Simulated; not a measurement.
# Ag6Sb2, a composed functional: a self-consistent calculation at fixed positions

Program: an electronic-structure code (development build), plane waves with its own PAW datasets. The cell is a crystal's, with a point defect. It was generated, and needn't be a real material.

## Input

Lengths are in Å, energies in eV and positions fractional. Keys for the starting density, mixing and convergence are left out.

```yaml
crystal:
  lattice:
    - [6.083661, 0.170787, 0.000326]
    - [0.137061, 4.861456, -0.017968]
    - [0.000283, -0.019405, 5.294562]
  atoms:
    - { symbol: Ag, position: [0.025216, 0.007266, 0.999345] }
    - { symbol: Sb, position: [0.485859, 0.988389, 0.995513] }
    - { symbol: Ag, position: [0.225365, 0.971791, 0.522024] }
    - { symbol: Ag, position: [0.755716, 0.990096, 0.530483] }
    - { symbol: Ag, position: [0.007509, 0.495363, 0.680766] }
    - { symbol: Sb, position: [0.510014, 0.490102, 0.655462] }
    - { symbol: Ag, position: [0.223423, 0.500585, 0.15643] }
    - { symbol: Ag, position: [0.74785, 0.505883, 0.171988] }
kpoints:
  mp_grid: { grid: [3, 4, 4], shift: [0.5, 0.0, 0.0] }
magnetization:
  spin_polarized: false
scf:
  occupations: { method: gaussian, width: 0.0226 }
  lower_state_search: "off"
hamiltonian:
  pseudopotentials: { kind: paw }
  xc: { exchange: slater, correlation: lyp }
basis:
  ecutwfc: 420
```

## Result

- Free energy: -56957.9871 eV per cell, -7119.7484 eV per atom (its zero depends on the PAW datasets)
- Energy extrapolated to zero smearing: -56957.9867 eV per cell
- Valence electrons: 144
- k-points at the start of the run: 26
- Spin: not polarised

Electrons near each atom are the smooth valence density's integral over a sphere (radii in Å: Ag 1.40, Sb 1.40). The spheres may overlap, only waves up to 11 Å⁻¹ are summed, and the values aren't ionic charges.

| Atom | Electrons |
|---|---|
| Ag 1 | 18.06 |
| Sb 2 | 13.08 |
| Ag 3 | 18.06 |
| Ag 4 | 18.04 |
| Ag 5 | 18.04 |
| Sb 6 | 13.08 |
| Ag 7 | 18.05 |
| Ag 8 | 18.01 |

Long-wave Fourier components of the smooth valence density, as its integral over the cell times exp(-iG·r), in electrons:

| h k l | d, Å | Re | Im |
|---|---|---|---|
| 1 0 0 | 6.076 | 14.1 | -3.39 |
| 0 0 1 | 5.295 | -0.65 | 2.70 |
| 0 1 0 | 4.856 | -0.30 | 3.41 |
| 1 0 1 | 3.993 | 2.44 | -1.68 |
| 1 0 -1 | 3.991 | 1.97 | -7.43 |
| 1 1 0 | 3.902 | 1.51 | -3.83 |
| 1 -1 0 | 3.693 | -0.76 | -2.22 |
| 0 1 -1 | 3.592 | -7.19 | -10.4 |
| 0 1 1 | 3.566 | -5.44 | 5.54 |
| 1 1 -1 | 3.150 | 0.56 | -1.98 |
| 1 1 1 | 3.132 | -2.90 | -5.63 |
| 2 0 0 | 3.038 | -7.08 | -12.2 |
| 1 -1 1 | 3.038 | 0.86 | -3.14 |
| 1 -1 -1 | 3.021 | 3.60 | 2.68 |

This state isn't known to be the ground state.
